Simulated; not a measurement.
# Sr4O8Bi2, PBEsol: a self-consistent calculation at fixed positions

Program: an electronic-structure code (development build), plane waves with its own PAW datasets. The cell is a known structure type with other elements put in, then strained and with its atoms displaced. It was generated, and needn't be a real material.

## Input

Lengths are in Å, energies in eV and positions fractional. Keys for the starting density, mixing and convergence are left out.

```yaml
crystal:
  lattice:
    - [6.118891, -0.05752, 0.031438]
    - [-0.094014, 9.938541, 0.005924]
    - [0.017867, 0.00206, 3.43844]
  atoms:
    - { symbol: Sr, position: [0.075575, 0.328789, 0.43644] }
    - { symbol: Sr, position: [0.944852, 0.673881, 0.491879] }
    - { symbol: Sr, position: [0.556188, 0.198684, 0.444408] }
    - { symbol: Sr, position: [0.425331, 0.826864, 0.492384] }
    - { symbol: O, position: [0.389005, 0.299872, 0.007569] }
    - { symbol: O, position: [0.642114, 0.679736, 0.003739] }
    - { symbol: O, position: [0.855811, 0.156674, 0.982381] }
    - { symbol: O, position: [0.140487, 0.808793, 0.967799] }
    - { symbol: O, position: [0.230722, 0.051455, 0.569225] }
    - { symbol: O, position: [0.779825, 0.929832, 0.537264] }
    - { symbol: O, position: [0.68832, 0.456962, 0.48998] }
    - { symbol: O, position: [0.263914, 0.55537, 0.534539] }
    - { symbol: Bi, position: [0.9888, 0.016763, 0.046298] }
    - { symbol: Bi, position: [0.532774, 0.502517, 0.982078] }
kpoints:
  mp_grid: { grid: [3, 2, 5], shift: [0.0, 0.5, 0.0] }
magnetization:
  spin_polarized: false
scf:
  occupations: { method: gaussian, width: 0.0235 }
  lower_state_search: "off"
hamiltonian:
  pseudopotentials: { kind: paw }
  xc: pbesol
basis:
  ecutwfc: 420
```

## Result

- Free energy: -42941.9982 eV per cell, -3067.2856 eV per atom (its zero depends on the PAW datasets)
- Energy extrapolated to zero smearing: -42941.9975 eV per cell
- Valence electrons: 118
- k-points at the start of the run: 15
- Spin: not polarised

Electrons near each atom are the smooth valence density's integral over a sphere (radii in Å: Sr 1.40, O 0.95, Bi 1.40). The spheres may overlap, only waves up to 11 Å⁻¹ are summed, and the values aren't ionic charges.

| Atom | Electrons |
|---|---|
| Sr 1 | 8.12 |
| Sr 2 | 8.25 |
| Sr 3 | 8.38 |
| Sr 4 | 8.19 |
| O 5 | 5.74 |
| O 6 | 5.79 |
| O 7 | 6.06 |
| O 8 | 5.63 |
| O 9 | 5.61 |
| O 10 | 5.60 |
| O 11 | 5.79 |
| O 12 | 5.59 |
| Bi 13 | 13.84 |
| Bi 14 | 13.51 |

Long-wave Fourier components of the smooth valence density, as its integral over the cell times exp(-iG·r), in electrons:

| h k l | d, Å | Re | Im |
|---|---|---|---|
| 0 1 0 | 9.937 | -0.70 | -0.20 |
| 1 0 0 | 6.118 | -1.60 | 1.87 |
| 1 -1 0 | 5.254 | 21.8 | -3.66 |
| 1 1 0 | 5.166 | 21.2 | 0.17 |
| 0 2 0 | 4.969 | 7.06 | -3.17 |
| 1 -2 0 | 3.893 | -4.37 | 7.45 |
| 1 2 0 | 3.822 | 8.41 | -0.23 |
| 0 0 1 | 3.438 | -3.14 | -0.92 |
| 0 3 0 | 3.312 | -1.96 | -0.17 |
| 0 1 1 | 3.251 | -2.28 | -1.82 |
| 0 1 -1 | 3.248 | 5.81 | -1.86 |
| 2 0 0 | 3.059 | 9.24 | -4.03 |
| 1 0 1 | 3.011 | 1.99 | 2.03 |
| 1 0 -1 | 2.984 | -2.09 | 5.35 |

This state isn't known to be the ground state.
